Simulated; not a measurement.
# In3S4Hg, r2SCAN: a self-consistent calculation at fixed positions

Program: an electronic-structure code (development build), plane waves with its own PAW datasets. The system is an isolated atom, molecule or cluster in a periodic box.

## Input

Lengths are in Å, energies in eV and positions fractional. Keys for the starting density, mixing and convergence are left out.

```yaml
crystal:
  lattice:
    - [13.506326, 0.0, 0.0]
    - [0.0, 13.826952, 0.0]
    - [0.0, 0.0, 14.426825]
  atoms:
    - { symbol: In, position: [0.459406842, 0.345931134, 0.546657769], spin: 0.125 }
    - { symbol: In, position: [0.435932537, 0.593723184, 0.445837785], spin: 0.125 }
    - { symbol: In, position: [0.654751113, 0.531198483, 0.595256661], spin: 0.125 }
    - { symbol: S, position: [0.514163905, 0.654068866, 0.588377578], spin: 0.125 }
    - { symbol: S, position: [0.566830994, 0.462211081, 0.452578971], spin: 0.125 }
    - { symbol: S, position: [0.534921426, 0.432194968, 0.683353014], spin: 0.125 }
    - { symbol: S, position: [0.34034277, 0.480713627, 0.551199128], spin: 0.125 }
    - { symbol: Hg, position: [0.65965723, 0.400872103, 0.316646986], spin: 0.125 }
kpoints:
  mp_grid: { grid: [1, 1, 1], shift: [0.0, 0.0, 0.0] }
magnetization:
  spin_polarized: true
scf:
  occupations: { method: fermi_dirac }
hamiltonian:
  pseudopotentials: { kind: paw }
  xc: r2scan
basis:
  ecutwfc: 500
```

## Result

- Free energy: -34283.4392 eV per cell, -4285.4299 eV per atom (its zero depends on the PAW datasets)
- Energy extrapolated to zero smearing: -34283.3965 eV per cell
- Valence electrons: 83
- k-points at the start of the run: 1
- Spin: collinear
- Total spin moment of the cell: about 0.9 μB

Electrons near each atom are the smooth valence density's integral over a sphere (radii in Å: In 1.40, S 1.32, Hg 1.40). The spheres may overlap, only waves up to 11 Å⁻¹ are summed, and the values aren't ionic charges. The spin moments are the program's own, from other spheres that don't overlap.

| Atom | Electrons | Spin moment, μB |
|---|---|---|
| In 1 | 11.42 | -0.08 |
| In 2 | 11.42 | 0.06 |
| In 3 | 11.40 | 0.06 |
| S 4 | 5.17 | 0.20 |
| S 5 | 5.39 | 0.24 |
| S 6 | 5.17 | -0.09 |
| S 7 | 5.17 | -0.09 |
| Hg 8 | 18.52 | 0.10 |

Long-wave Fourier components of the smooth valence density, as its integral over the cell times exp(-iG·r), in electrons:

| h k l | d, Å | Re | Im |
|---|---|---|---|
| 0 0 1 | 14.427 | -60.5 | -2.53 |
| 0 1 0 | 13.827 | -65.6 | -11.9 |
| 1 0 0 | 13.506 | -61.0 | 17.8 |
| 0 1 1 | 9.982 | 40.7 | 6.72 |
| 0 1 -1 | 9.982 | 54.4 | 2.46 |
| 1 0 1 | 9.860 | 55.4 | -7.69 |
| 1 0 -1 | 9.860 | 37.1 | -4.11 |
| 1 1 0 | 9.662 | 54.5 | -8.66 |
| 1 -1 0 | 9.662 | 39.4 | -23.1 |
| 1 1 1 | 8.028 | -41.6 | -7.21 |
| 1 1 -1 | 8.028 | -32.6 | 13.3 |
| 1 -1 1 | 8.028 | -41.5 | 20.9 |
| 1 -1 -1 | 8.028 | -24.8 | -2.56 |
| 0 0 2 | 7.213 | 17.8 | -5.26 |

This state isn't known to be the ground state.
